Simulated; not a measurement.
# Pd4N8, r2SCAN: a self-consistent calculation at fixed positions

Program: an electronic-structure code (development build), plane waves with its own PAW datasets. The cell is a known structure type with other elements put in, at an estimated volume. It was generated, and needn't be a real material.

## Input

Lengths are in Å, energies in eV and positions fractional. Keys for the starting density, mixing and convergence are left out.

```yaml
crystal:
  lattice:
    - [3.63696, 0.0, 0.0]
    - [0.0, 6.427429, 0.0]
    - [-1.817617, 0.0, 4.619021]
  atoms:
    - { symbol: Pd, position: [0.3549, 0.34041, 0.19965] }
    - { symbol: Pd, position: [0.6451, 0.84041, 0.30035] }
    - { symbol: Pd, position: [0.6451, 0.65959, 0.80035] }
    - { symbol: Pd, position: [0.3549, 0.15959, 0.69965] }
    - { symbol: "N", position: [0.194, 0.038, 0.0311] }
    - { symbol: "N", position: [0.806, 0.538, 0.4689] }
    - { symbol: "N", position: [0.806, 0.962, 0.9689] }
    - { symbol: "N", position: [0.194, 0.462, 0.5311] }
    - { symbol: "N", position: [0.259, 0.6381, 0.024] }
    - { symbol: "N", position: [0.741, 0.1381, 0.476] }
    - { symbol: "N", position: [0.741, 0.3619, 0.976] }
    - { symbol: "N", position: [0.259, 0.8619, 0.524] }
kpoints:
  mp_grid: { grid: [5, 3, 4], shift: [0.0, 0.5, 0.0] }
magnetization:
  spin_polarized: false
scf:
  occupations: { method: fermi_dirac, width: 0.0174 }
  lower_state_search: "off"
hamiltonian:
  pseudopotentials: { kind: paw }
  xc: r2scan
basis:
  ecutwfc: 500
```

## Result

- Free energy: -31001.9202 eV per cell, -2583.4933 eV per atom (its zero depends on the PAW datasets)
- Energy extrapolated to zero smearing: -31001.9158 eV per cell
- Valence electrons: 112
- k-points at the start of the run: 22
- Spin: not polarised

Electrons near each atom are the smooth valence density's integral over a sphere (radii in Å: Pd 1.40, N 1.02). The spheres may overlap, only waves up to 11 Å⁻¹ are summed, and the values aren't ionic charges.

| Atom | Electrons |
|---|---|
| Pd 1 | 17.97 |
| Pd 2 | 17.97 |
| Pd 3 | 17.97 |
| Pd 4 | 17.97 |
| N 5 | 5.08 |
| N 6 | 5.08 |
| N 7 | 5.08 |
| N 8 | 5.08 |
| N 9 | 4.79 |
| N 10 | 4.79 |
| N 11 | 4.79 |
| N 12 | 4.79 |

Long-wave Fourier components of the smooth valence density, as the integral over the cell of the density times exp(-iG·r), in electrons:

| h k l | d, Å | Re | Im |
|---|---|---|---|
| 0 1 1 | 3.751 | -4.30 | 0.00 |
| 0 1 -1 | 3.751 | -4.30 | 0.00 |
| 1 0 0 | 3.384 | -26.8 | 0.00 |
| 0 2 0 | 3.214 | -10.5 | 0.00 |
| 1 1 0 | 2.995 | -23.5 | 0.00 |
| 1 -1 0 | 2.995 | 23.5 | 0.00 |
| 1 1 -1 | 2.994 | -8.23 | 0.00 |
| 1 -1 -1 | 2.994 | -8.23 | 0.00 |
| 0 2 1 | 2.638 | 32.7 | 0.00 |
| 0 2 -1 | 2.638 | -32.7 | 0.00 |
| 1 0 -2 | 2.350 | 44.4 | 0.00 |
| 1 2 0 | 2.330 | 12.2 | 0.00 |
| 1 -2 0 | 2.330 | 12.2 | 0.00 |
| 1 2 -1 | 2.330 | 13.1 | 0.00 |

This state isn't known to be the ground state.
